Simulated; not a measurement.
# W2Rh6, PBE: a self-consistent calculation at fixed positions

Program: an electronic-structure code (development build), plane waves with its own PAW datasets. The cell is strained, with displaced atoms. It was generated, and needn't be a real material.

## Input

Lengths are in Å, energies in eV and positions fractional. Keys for the starting density, mixing and convergence are left out.

```yaml
crystal:
  lattice:
    - [5.434816, -0.02548, 0.032508]
    - [-2.739474, 4.67032, -0.025746]
    - [0.025932, -0.008744, 4.274359]
  atoms:
    - { symbol: W, position: [0.341999, 0.646614, 0.222787] }
    - { symbol: W, position: [0.695407, 0.383888, 0.804544] }
    - { symbol: Rh, position: [0.89274, 0.739615, 0.257796] }
    - { symbol: Rh, position: [0.158336, 0.815291, 0.713745] }
    - { symbol: Rh, position: [0.363168, 0.173042, 0.258576] }
    - { symbol: Rh, position: [0.137827, 0.359348, 0.738477] }
    - { symbol: Rh, position: [0.851749, 0.189981, 0.286716] }
    - { symbol: Rh, position: [0.695304, 0.862014, 0.743355] }
kpoints:
  mp_grid: { grid: [4, 4, 4], shift: [0.0, 0.5, 0.0] }
magnetization:
  spin_polarized: false
scf:
  occupations: { method: fermi_dirac }
  lower_state_search: "off"
hamiltonian:
  pseudopotentials: { kind: paw }
  xc: pbe
basis:
  ecutwfc: 420
```

## Result

- Free energy: -59185.9445 eV per cell, -7398.2431 eV per atom (its zero depends on the PAW datasets)
- Energy extrapolated to zero smearing: -59185.8478 eV per cell
- Valence electrons: 130
- k-points at the start of the run: 32
- Spin: not polarised

Electrons near each atom are the smooth valence density's integral over a sphere (radii in Å: W 1.40, Rh 1.40). The spheres may overlap, only waves up to 11 Å⁻¹ are summed, and the values aren't ionic charges.

| Atom | Electrons |
|---|---|
| W 1 | 12.68 |
| W 2 | 12.76 |
| Rh 3 | 16.91 |
| Rh 4 | 16.94 |
| Rh 5 | 16.70 |
| Rh 6 | 16.98 |
| Rh 7 | 16.87 |
| Rh 8 | 16.75 |

Long-wave Fourier components of the smooth valence density, as the integral over the cell of the density times exp(-iG·r), in electrons:

| h k l | d, Å | Re | Im |
|---|---|---|---|
| 1 -1 0 | 4.713 | -0.03 | 1.77 |
| 1 0 0 | 4.675 | 12.7 | 1.23 |
| 0 1 0 | 4.657 | 2.18 | 2.59 |
| 0 0 1 | 4.274 | -3.92 | -0.44 |
| 1 -1 1 | 3.186 | -7.51 | -4.86 |
| 1 0 1 | 3.168 | -3.79 | 4.94 |
| 0 1 -1 | 3.155 | 3.17 | 4.40 |
| 1 -1 -1 | 3.147 | 8.33 | 1.95 |
| 0 1 1 | 3.143 | -12.5 | -5.16 |
| 1 0 -1 | 3.141 | -5.95 | -1.49 |
| 2 -1 0 | 2.717 | -7.82 | 6.23 |
| 1 -2 0 | 2.707 | -4.84 | -8.23 |
| 1 1 0 | 2.685 | -3.89 | 9.06 |
| 2 -2 0 | 2.357 | -35.7 | -2.86 |

This state isn't known to be the ground state.
